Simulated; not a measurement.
# Te6Rb2Zr2Re2, PBE: a self-consistent calculation at fixed positions

Program: an electronic-structure code (development build), plane waves with its own PAW datasets. The cell is a slab in vacuum. It was generated, and needn't be a real material.

## Input

Lengths are in Å, energies in eV and positions fractional. Keys for the starting density, mixing and convergence are left out.

```yaml
crystal:
  lattice:
    - [8.967267, 0.0, 0.0]
    - [-0.04612, 4.150024, 0.0]
    - [0.0, 0.0, 22.697339]
  atoms:
    - { symbol: Te, position: [0.990747, 0.75681, 0.09035] }
    - { symbol: Te, position: [0.657635, 0.265236, 0.195987] }
    - { symbol: Rb, position: [0.676581, 0.294404, 0.031341] }
    - { symbol: Rb, position: [0.938433, 0.784318, 0.272691] }
    - { symbol: Te, position: [0.225945, 0.339272, 0.212272] }
    - { symbol: Te, position: [0.420959, 0.781061, 0.09736] }
    - { symbol: Zr, position: [0.43036, 0.706286, 0.216594] }
    - { symbol: Zr, position: [0.222652, 0.263488, 0.062465] }
    - { symbol: Te, position: [0.356766, 0.891712, 0.338125] }
    - { symbol: Te, position: [0.841143, 0.396852, 0.392011] }
    - { symbol: Re, position: [0.642253, 0.787283, 0.422792] }
    - { symbol: Re, position: [0.601663, 0.336486, 0.331149] }
kpoints:
  mp_grid: { grid: [2, 4, 1], shift: [0.0, 0.5, 0.0] }
magnetization:
  spin_polarized: false
scf:
  occupations: { method: fermi_dirac }
  lower_state_search: "off"
hamiltonian:
  pseudopotentials: { kind: paw }
  xc: pbe
basis:
  ecutwfc: 420
```

## Result

- Free energy: -78515.3471 eV per cell, -6542.9456 eV per atom (its zero depends on the PAW datasets)
- Energy extrapolated to zero smearing: -78515.1433 eV per cell
- Valence electrons: 168
- k-points at the start of the run: 4
- Spin: not polarised

Electrons near each atom are the smooth valence density's integral over a sphere (radii in Å: Te 1.40, Rb 1.40, Zr 1.40, Re 1.40). The spheres may overlap, only waves up to 11 Å⁻¹ are summed, and the values aren't ionic charges.

| Atom | Electrons |
|---|---|
| Te 1 | 14.11 |
| Te 2 | 14.15 |
| Rb 3 | 7.47 |
| Rb 4 | 7.48 |
| Te 5 | 14.37 |
| Te 6 | 14.33 |
| Zr 7 | 10.29 |
| Zr 8 | 9.85 |
| Te 9 | 14.03 |
| Te 10 | 14.25 |
| Re 11 | 13.28 |
| Re 12 | 13.29 |

Long-wave Fourier components of the smooth valence density, as its integral over the cell times exp(-iG·r), in electrons:

| h k l | d, Å | Re | Im |
|---|---|---|---|
| 0 0 1 | 22.697 | 15.0 | -118 |
| 0 0 2 | 11.349 | -19.6 | -5.88 |
| 1 0 0 | 8.967 | -29.3 | 6.29 |
| 1 0 1 | 8.339 | 6.46 | -1.91 |
| 1 0 -1 | 8.339 | 6.63 | -49.4 |
| 0 0 3 | 7.566 | 12.6 | -35.6 |
| 1 0 2 | 7.036 | -16.1 | 2.97 |
| 1 0 -2 | 7.036 | 41.2 | 18.5 |
| 1 0 3 | 5.782 | 11.0 | 3.07 |
| 1 0 -3 | 5.782 | -15.3 | 10.4 |
| 0 0 4 | 5.674 | -22.0 | -10.6 |
| 1 0 4 | 4.795 | -15.3 | -13.2 |
| 1 0 -4 | 4.795 | 21.6 | -1.94 |
| 0 0 5 | 4.540 | 12.8 | -13.2 |

This state isn't known to be the ground state.
